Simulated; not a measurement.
# Hg2Cr4O8, a composed functional: a self-consistent calculation at fixed positions

Program: an electronic-structure code (development build), plane waves with its own PAW datasets. The cell is disordered. It was generated, and needn't be a real material.

## Input

Lengths are in Å, energies in eV and positions fractional. Keys for the starting density, mixing and convergence are left out.

```yaml
crystal:
  lattice:
    - [4.848375, 0.015552, 0.521473]
    - [-0.445431, 5.37872, 0.636719]
    - [1.67072, 0.128777, 6.493068]
  atoms:
    - { symbol: Hg, position: [0.60541, 0.014434, 0.488021] }
    - { symbol: Hg, position: [0.063393, 0.910886, 0.557031] }
    - { symbol: Cr, position: [0.941332, 0.408101, 0.536056] }
    - { symbol: Cr, position: [0.593881, 0.07176, 0.889812] }
    - { symbol: Cr, position: [0.805754, 0.349264, 0.132855] }
    - { symbol: Cr, position: [0.047489, 0.827502, 0.960773] }
    - { symbol: O, position: [0.283492, 0.594637, 0.64742] }
    - { symbol: O, position: [0.255905, 0.185014, 0.727838] }
    - { symbol: O, position: [0.485744, 0.557963, 0.374199] }
    - { symbol: O, position: [0.10819, 0.06763, 0.203791] }
    - { symbol: O, position: [0.520921, 0.700626, 0.77893] }
    - { symbol: O, position: [0.50965, 0.85746, 0.222298] }
    - { symbol: O, position: [0.276596, 0.418493, 0.891945] }
    - { symbol: O, position: [0.910955, 0.749874, 0.320469] }
kpoints:
  mp_grid: { grid: [4, 4, 3], shift: [0.5, 0.0, 0.5] }
magnetization:
  spin_polarized: false
scf:
  occupations: { method: fermi_dirac }
  lower_state_search: "off"
hamiltonian:
  pseudopotentials: { kind: paw }
  xc: { exchange: r2scan, correlation: pbesol }
basis:
  ecutwfc: 500
```

## Result

- Free energy: -45750.9503 eV per cell, -3267.9250 eV per atom (its zero depends on the PAW datasets)
- Energy extrapolated to zero smearing: -45750.7322 eV per cell
- Valence electrons: 144
- k-points at the start of the run: 24
- Spin: not polarised

Electrons near each atom are the smooth valence density's integral over a sphere (radii in Å: Hg 1.40, Cr 1.40, O 0.95). The spheres may overlap, only waves up to 11 Å⁻¹ are summed, and the values aren't ionic charges.

| Atom | Electrons |
|---|---|
| Hg 1 | 19.02 |
| Hg 2 | 19.00 |
| Cr 3 | 12.88 |
| Cr 4 | 13.03 |
| Cr 5 | 12.91 |
| Cr 6 | 12.98 |
| O 7 | 5.53 |
| O 8 | 5.56 |
| O 9 | 5.43 |
| O 10 | 5.51 |
| O 11 | 5.53 |
| O 12 | 5.49 |
| O 13 | 5.43 |
| O 14 | 5.58 |

Long-wave Fourier components of the smooth valence density, as its integral over the cell times exp(-iG·r), in electrons:

| h k l | d, Å | Re | Im |
|---|---|---|---|
| 0 0 1 | 6.212 | -18.7 | 8.46 |
| 0 1 0 | 5.366 | 25.3 | 6.43 |
| 1 0 0 | 4.536 | 8.85 | 6.13 |
| 1 0 1 | 4.525 | 13.0 | -4.56 |
| 0 1 1 | 4.387 | -7.19 | -2.16 |
| 0 1 -1 | 3.798 | -5.49 | -9.48 |
| 1 -1 0 | 3.675 | -15.9 | -2.02 |
| 1 -1 1 | 3.472 | -2.59 | -4.88 |
| 1 1 1 | 3.447 | -10.3 | -0.50 |
| 1 1 0 | 3.286 | 4.44 | 6.99 |
| 1 0 -1 | 3.159 | -18.8 | 2.43 |
| 1 0 2 | 3.148 | 14.1 | -13.8 |
| 0 0 2 | 3.106 | 20.4 | -2.02 |
| 1 -1 -1 | 2.924 | 4.76 | -8.86 |

This state isn't known to be the ground state.
